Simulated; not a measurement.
# S4La2K2Se, r2SCAN: a self-consistent calculation at fixed positions

Program: an electronic-structure code (development build), plane waves with its own PAW datasets. The cell is a crystal's, with a point defect. It was generated, and needn't be a real material.

## Input

Lengths are in Å, energies in eV and positions fractional. Keys for the starting density, mixing and convergence are left out.

```yaml
crystal:
  lattice:
    - [6.632022, 3.840754, -0.233055]
    - [-2.201703, 3.825216, -0.012781]
    - [2.021917, 1.14598, 7.508095]
  atoms:
    - { symbol: S, position: [0.277403, 0.461294, 0.706108] }
    - { symbol: S, position: [0.736049, 0.007052, 0.729265] }
    - { symbol: S, position: [0.230893, 0.988178, 0.251663] }
    - { symbol: S, position: [0.709677, 0.479346, 0.253874] }
    - { symbol: La, position: [0.992361, 0.512219, 0.511783] }
    - { symbol: La, position: [0.505997, 0.976941, 0.494467] }
    - { symbol: K, position: [0.009622, 0.948276, 0.984774] }
    - { symbol: K, position: [0.502847, 0.552367, 0.994526] }
    - { symbol: Se, position: [0.636564, 0.020705, 0.148363] }
kpoints:
  mp_grid: { grid: [3, 4, 3], shift: [0.5, 0.0, 0.5] }
magnetization:
  spin_polarized: false
scf:
  occupations: { method: fermi_dirac }
  lower_state_search: "off"
hamiltonian:
  pseudopotentials: { kind: paw }
  xc: r2scan
basis:
  ecutwfc: 500
```

## Result

- Free energy: -24729.0848 eV per cell, -2747.6761 eV per atom (its zero depends on the PAW datasets)
- Energy extrapolated to zero smearing: -24729.0666 eV per cell
- Valence electrons: 80
- k-points at the start of the run: 19
- Spin: not polarised

Electrons near each atom are the smooth valence density's integral over a sphere (radii in Å: S 1.32, La 1.40, K 1.40, Se 1.40). The spheres may overlap, only waves up to 11 Å⁻¹ are summed, and the values aren't ionic charges.

| Atom | Electrons |
|---|---|
| S 1 | 5.31 |
| S 2 | 5.31 |
| S 3 | 5.25 |
| S 4 | 5.37 |
| La 5 | 8.00 |
| La 6 | 8.22 |
| K 7 | 7.88 |
| K 8 | 7.93 |
| Se 9 | 15.30 |

Long-wave Fourier components of the smooth valence density, as its integral over the cell times exp(-iG·r), in electrons:

| h k l | d, Å | Re | Im |
|---|---|---|---|
| 0 0 1 | 7.575 | 4.49 | -10.8 |
| 1 0 0 | 7.390 | -11.9 | 11.4 |
| 1 0 1 | 6.176 | 3.08 | 14.4 |
| 1 0 -1 | 4.700 | -12.7 | -1.84 |
| 0 1 0 | 4.413 | 13.6 | 2.48 |
| 0 1 -1 | 3.823 | 8.53 | 12.1 |
| 1 0 2 | 3.808 | 11.5 | 4.86 |
| 0 1 1 | 3.804 | 7.15 | -8.15 |
| 1 1 0 | 3.796 | -4.59 | 10.0 |
| 0 0 2 | 3.788 | 5.10 | -13.4 |
| 1 -1 0 | 3.782 | -7.08 | 8.04 |
| 2 0 1 | 3.736 | -11.4 | -6.34 |
| 2 0 0 | 3.695 | 7.05 | -15.0 |
| 1 -1 1 | 3.593 | 8.69 | 10.9 |

This state isn't known to be the ground state.
